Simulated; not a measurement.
# AsZn5, r2SCAN: a self-consistent calculation at fixed positions

Program: an electronic-structure code (development build), plane waves with its own PAW datasets. The cell is a known structure type with other elements put in, at an estimated volume. It was generated, and needn't be a real material.

## Input

Lengths are in Å, energies in eV and positions fractional. Keys for the starting density, mixing and convergence are left out.

```yaml
crystal:
  lattice:
    - [2.642187, 4.576398, 0.0]
    - [-2.642187, 4.576398, 0.0]
    - [0.0, 0.0, 4.104512]
  atoms:
    - { symbol: As, position: [0.0, 0.0, 0.0] }
    - { symbol: Zn, position: [0.3333, 0.3334, 0.0] }
    - { symbol: Zn, position: [0.6666, 0.6667, 0.0] }
    - { symbol: Zn, position: [0.5, 0.5, 0.5] }
    - { symbol: Zn, position: [0.5, 0.0, 0.5] }
    - { symbol: Zn, position: [0.0, 0.5, 0.5] }
kpoints:
  mp_grid: { grid: [4, 4, 5], shift: [0.0, 0.0, 0.0] }
magnetization:
  spin_polarized: false
scf:
  occupations: { method: fermi_dirac, width: 0.1249 }
  lower_state_search: "off"
hamiltonian:
  pseudopotentials: { kind: paw }
  xc: r2scan
basis:
  ecutwfc: 500
```

## Result

- Free energy: -21491.4661 eV per cell, -3581.9110 eV per atom (its zero depends on the PAW datasets)
- Energy extrapolated to zero smearing: -21491.3882 eV per cell
- Valence electrons: 75
- k-points at the start of the run: 21
- Spin: not polarised

Electrons near each atom are the smooth valence density's integral over a sphere (radii in Å: As 1.40, Zn 1.40). The spheres may overlap, only waves up to 11 Å⁻¹ are summed, and the values aren't ionic charges.

| Atom | Electrons |
|---|---|
| As 1 | 13.64 |
| Zn 2 | 11.39 |
| Zn 3 | 11.39 |
| Zn 4 | 11.40 |
| Zn 5 | 11.40 |
| Zn 6 | 11.40 |

Long-wave Fourier components of the smooth valence density, as its integral over the cell times exp(-iG·r), in electrons:

| h k l | d, Å | Re | Im |
|---|---|---|---|
| 0 1 0 | 4.576 | -7.79 | 0.00 |
| 1 0 0 | 4.576 | -7.79 | 0.00 |
| 1 1 0 | 4.576 | -7.78 | 0.00 |
| 0 0 1 | 4.104 | 2.13 | 0.00 |
| 0 1 1 | 3.056 | 10.1 | 0.00 |
| 0 1 -1 | 3.056 | 10.1 | 0.00 |
| 1 0 1 | 3.056 | 10.1 | 0.00 |
| 1 0 -1 | 3.056 | 10.1 | 0.00 |
| 1 1 1 | 3.056 | 10.1 | 0.00 |
| 1 1 -1 | 3.056 | 10.1 | 0.00 |
| 1 -1 0 | 2.642 | 17.0 | 0.01 |
| 1 2 0 | 2.642 | 17.0 | 0.00 |
| 2 1 0 | 2.642 | 17.0 | 0.00 |
| 0 2 0 | 2.288 | 22.3 | 0.00 |

This state isn't known to be the ground state.
